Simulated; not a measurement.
# Li2Ti4O8, a composed functional: a self-consistent calculation at fixed positions

Program: an electronic-structure code (development build), plane waves with its own PAW datasets. The cell matches entry 1001100 of the Crystallography Open Database, at 1.019 times its volume per atom.

## Input

Lengths are in Å, energies in eV and positions fractional. Keys for the starting density, mixing and convergence are left out.

```yaml
crystal:
  lattice:
    - [0.0, 4.22145793, 4.22145793]
    - [4.22145793, 0.0, 4.22145793]
    - [4.22145793, 4.22145793, 0.0]
  atoms:
    - { symbol: Li, position: [0.0, 0.0, 0.0] }
    - { symbol: Li, position: [0.25, 0.25, 0.25] }
    - { symbol: Ti, position: [0.625, 0.625, 0.625] }
    - { symbol: Ti, position: [0.125, 0.625, 0.625] }
    - { symbol: Ti, position: [0.625, 0.625, 0.125] }
    - { symbol: Ti, position: [0.625, 0.125, 0.625] }
    - { symbol: O, position: [0.39, 0.39, 0.39] }
    - { symbol: O, position: [0.42, 0.86, 0.86] }
    - { symbol: O, position: [0.39, 0.39, 0.83] }
    - { symbol: O, position: [0.86, 0.42, 0.86] }
    - { symbol: O, position: [0.83, 0.39, 0.39] }
    - { symbol: O, position: [0.86, 0.86, 0.86] }
    - { symbol: O, position: [0.39, 0.83, 0.39] }
    - { symbol: O, position: [0.86, 0.86, 0.42] }
kpoints:
  mp_grid: { grid: [4, 4, 4], shift: [0.0, 0.0, 0.0] }
magnetization:
  spin_polarized: false
scf:
  occupations: { method: fermi_dirac }
  lower_state_search: "off"
hamiltonian:
  pseudopotentials: { kind: paw }
  xc: { exchange: { slater: 0.51, b88: 0.49 }, correlation: pbe }
basis:
  ecutwfc: 420
```

## Result

- Free energy: -14748.5253 eV per cell, -1053.4661 eV per atom (its zero depends on the PAW datasets)
- Energy extrapolated to zero smearing: -14748.4414 eV per cell
- Valence electrons: 102
- k-points at the start of the run: 8
- Spin: not polarised

Electrons near each atom are the smooth valence density's integral over a sphere (radii in Å: Li 1.40, Ti 1.40, O 0.95). The spheres may overlap, only waves up to 11 Å⁻¹ are summed, and the values aren't ionic charges.

| Atom | Electrons |
|---|---|
| Li 1 | 3.16 |
| Li 2 | 3.16 |
| Ti 3 | 11.91 |
| Ti 4 | 11.91 |
| Ti 5 | 11.91 |
| Ti 6 | 11.91 |
| O 7 | 5.73 |
| O 8 | 5.73 |
| O 9 | 5.73 |
| O 10 | 5.73 |
| O 11 | 5.73 |
| O 12 | 5.73 |
| O 13 | 5.73 |
| O 14 | 5.73 |

Long-wave Fourier components of the smooth valence density, as its integral over the cell times exp(-iG·r), in electrons:

| h k l | d, Å | Re | Im |
|---|---|---|---|
| 0 0 1 | 4.875 | -15.4 | 15.4 |
| 0 1 0 | 4.875 | -15.4 | 15.4 |
| 1 0 0 | 4.875 | -15.4 | 15.4 |
| 1 1 1 | 4.875 | -15.4 | -15.4 |
| 0 1 -1 | 2.985 | 4.96 | 0.00 |
| 1 0 -1 | 2.985 | 4.96 | 0.00 |
| 1 1 2 | 2.985 | 4.96 | 0.00 |
| 1 -1 0 | 2.985 | 4.96 | 0.00 |
| 1 2 1 | 2.985 | 4.96 | 0.00 |
| 2 1 1 | 2.985 | 4.96 | 0.00 |
| 0 1 2 | 2.546 | 9.46 | 9.46 |
| 0 2 1 | 2.546 | 9.46 | 9.46 |
| 1 0 2 | 2.546 | 9.46 | 9.46 |
| 1 1 -1 | 2.546 | 9.46 | -9.46 |

This state isn't known to be the ground state.
